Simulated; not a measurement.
# DyPd3B, PBE: a self-consistent calculation at fixed positions

Program: an electronic-structure code (development build), plane waves with its own PAW datasets. The cell is strained, with displaced atoms. It was generated, and needn't be a real material.

## Input

Lengths are in Å, energies in eV and positions fractional. Keys for the starting density, mixing and convergence are left out.

```yaml
crystal:
  lattice:
    - [4.072004, 0.061902, -0.017134]
    - [0.061902, 4.176784, -0.080045]
    - [-0.017134, -0.080045, 4.190314]
  atoms:
    - { symbol: Dy, position: [0.013108, 0.012866, 0.001278] }
    - { symbol: Pd, position: [0.995963, 0.497817, 0.493902] }
    - { symbol: Pd, position: [0.498982, 0.018516, 0.466372] }
    - { symbol: Pd, position: [0.486694, 0.486054, 0.965534] }
    - { symbol: B, position: [0.497158, 0.527933, 0.503021] }
kpoints:
  mp_grid: { grid: [5, 4, 4], shift: [0.5, 0.0, 0.0] }
magnetization:
  spin_polarized: false
scf:
  occupations: { method: fermi_dirac }
  lower_state_search: "off"
hamiltonian:
  pseudopotentials: { kind: paw }
  xc: pbe
basis:
  ecutwfc: 420
```

## Result

- Free energy: -31678.3232 eV per cell, -6335.6646 eV per atom (its zero depends on the PAW datasets)
- Energy extrapolated to zero smearing: -31677.8934 eV per cell
- Valence electrons: 77
- k-points at the start of the run: 42
- Spin: not polarised

Electrons near each atom are the smooth valence density's integral over a sphere (radii in Å: Dy 1.40, Pd 1.40, B 1.15). The spheres may overlap, only waves up to 11 Å⁻¹ are summed, and the values aren't ionic charges.

| Atom | Electrons |
|---|---|
| Dy 1 | 18.09 |
| Pd 2 | 17.71 |
| Pd 3 | 17.67 |
| Pd 4 | 17.68 |
| B 5 | 3.50 |

Long-wave Fourier components of the smooth valence density, as its integral over the cell times exp(-iG·r), in electrons:

| h k l | d, Å | Re | Im |
|---|---|---|---|
| 0 0 1 | 4.188 | -0.86 | -0.55 |
| 0 1 0 | 4.173 | -0.91 | -3.98 |
| 1 0 0 | 4.071 | -0.83 | -2.20 |
| 0 1 -1 | 3.014 | 3.05 | 3.86 |
| 1 1 0 | 2.958 | 2.09 | 0.50 |
| 1 0 -1 | 2.930 | 2.17 | -1.52 |
| 1 0 1 | 2.908 | 2.55 | -2.79 |
| 0 1 1 | 2.901 | 2.79 | -5.29 |
| 1 -1 0 | 2.872 | 2.37 | -1.32 |
| 1 1 -1 | 2.454 | 38.1 | -5.02 |
| 1 -1 1 | 2.392 | 36.9 | 5.28 |
| 1 1 1 | 2.380 | 36.6 | 3.58 |
| 1 -1 -1 | 2.345 | 36.7 | -3.19 |
| 0 0 2 | 2.094 | 31.9 | 6.98 |

This state isn't known to be the ground state.
